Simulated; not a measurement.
# Hg2Cs2Er2Se6, PBE: a self-consistent calculation at fixed positions

Program: an electronic-structure code (development build), plane waves with its own PAW datasets. The cell is a known structure type with other elements put in, then strained and with its atoms displaced. It was generated, and needn't be a real material.

## Input

Lengths are in Å, energies in eV and positions fractional. Keys for the starting density, mixing and convergence are left out.

```yaml
crystal:
  lattice:
    - [4.228112, 0.021966, -0.013143]
    - [2.072858, -7.969651, -0.010132]
    - [0.034229, -0.004944, -11.23965]
  atoms:
    - { symbol: Hg, position: [0.462822, 0.08316, 0.752559] }
    - { symbol: Hg, position: [0.554093, 0.924894, 0.243023] }
    - { symbol: Cs, position: [0.776244, 0.526612, 0.751921] }
    - { symbol: Cs, position: [0.233642, 0.468014, 0.254983] }
    - { symbol: Er, position: [0.053048, 0.924265, 0.987578] }
    - { symbol: Er, position: [0.014016, 0.023909, 0.491758] }
    - { symbol: Se, position: [0.333431, 0.244445, 0.950394] }
    - { symbol: Se, position: [0.532841, 0.800814, 0.444722] }
    - { symbol: Se, position: [0.65476, 0.74813, 0.034335] }
    - { symbol: Se, position: [0.398396, 0.203937, 0.517605] }
    - { symbol: Se, position: [0.035072, 0.900094, 0.732775] }
    - { symbol: Se, position: [0.007396, 0.120733, 0.279087] }
kpoints:
  mp_grid: { grid: [5, 3, 2], shift: [0.0, 0.5, 0.5] }
magnetization:
  spin_polarized: false
scf:
  occupations: { method: fermi_dirac }
  lower_state_search: "off"
hamiltonian:
  pseudopotentials: { kind: paw }
  xc: pbe
basis:
  ecutwfc: 420
```

## Result

- Free energy: -95965.3913 eV per cell, -7997.1159 eV per atom (its zero depends on the PAW datasets)
- Energy extrapolated to zero smearing: -95964.8096 eV per cell
- Valence electrons: 198
- k-points at the start of the run: 15
- Spin: not polarised

Electrons near each atom are the smooth valence density's integral over a sphere (radii in Å: Hg 1.40, Cs 1.40, Er 1.40, Se 1.40). The spheres may overlap, only waves up to 11 Å⁻¹ are summed, and the values aren't ionic charges.

| Atom | Electrons |
|---|---|
| Hg 1 | 18.68 |
| Hg 2 | 18.69 |
| Cs 3 | 6.69 |
| Cs 4 | 6.68 |
| Er 5 | 20.05 |
| Er 6 | 20.35 |
| Se 7 | 14.92 |
| Se 8 | 15.14 |
| Se 9 | 15.19 |
| Se 10 | 15.18 |
| Se 11 | 15.17 |
| Se 12 | 15.19 |

Long-wave Fourier components of the smooth valence density, as its integral over the cell times exp(-iG·r), in electrons:

| h k l | d, Å | Re | Im |
|---|---|---|---|
| 0 0 1 | 11.239 | -3.62 | -1.39 |
| 0 1 0 | 7.980 | 88.6 | 3.48 |
| 0 1 1 | 6.510 | -3.20 | 14.6 |
| 0 1 -1 | 6.504 | -21.5 | 13.9 |
| 0 0 2 | 5.620 | 13.1 | 14.9 |
| 0 1 2 | 4.597 | 10.6 | 12.2 |
| 0 1 -2 | 4.593 | -4.30 | -0.62 |
| 1 0 0 | 4.097 | -5.99 | -14.5 |
| 1 1 0 | 4.077 | -17.2 | -8.16 |
| 0 2 0 | 3.990 | 9.13 | 7.05 |
| 1 0 1 | 3.857 | 12.5 | 4.37 |
| 1 0 -1 | 3.842 | -5.99 | -1.00 |
| 1 1 1 | 3.840 | -27.9 | 12.0 |
| 1 1 -1 | 3.825 | 11.6 | 4.97 |

This state isn't known to be the ground state.
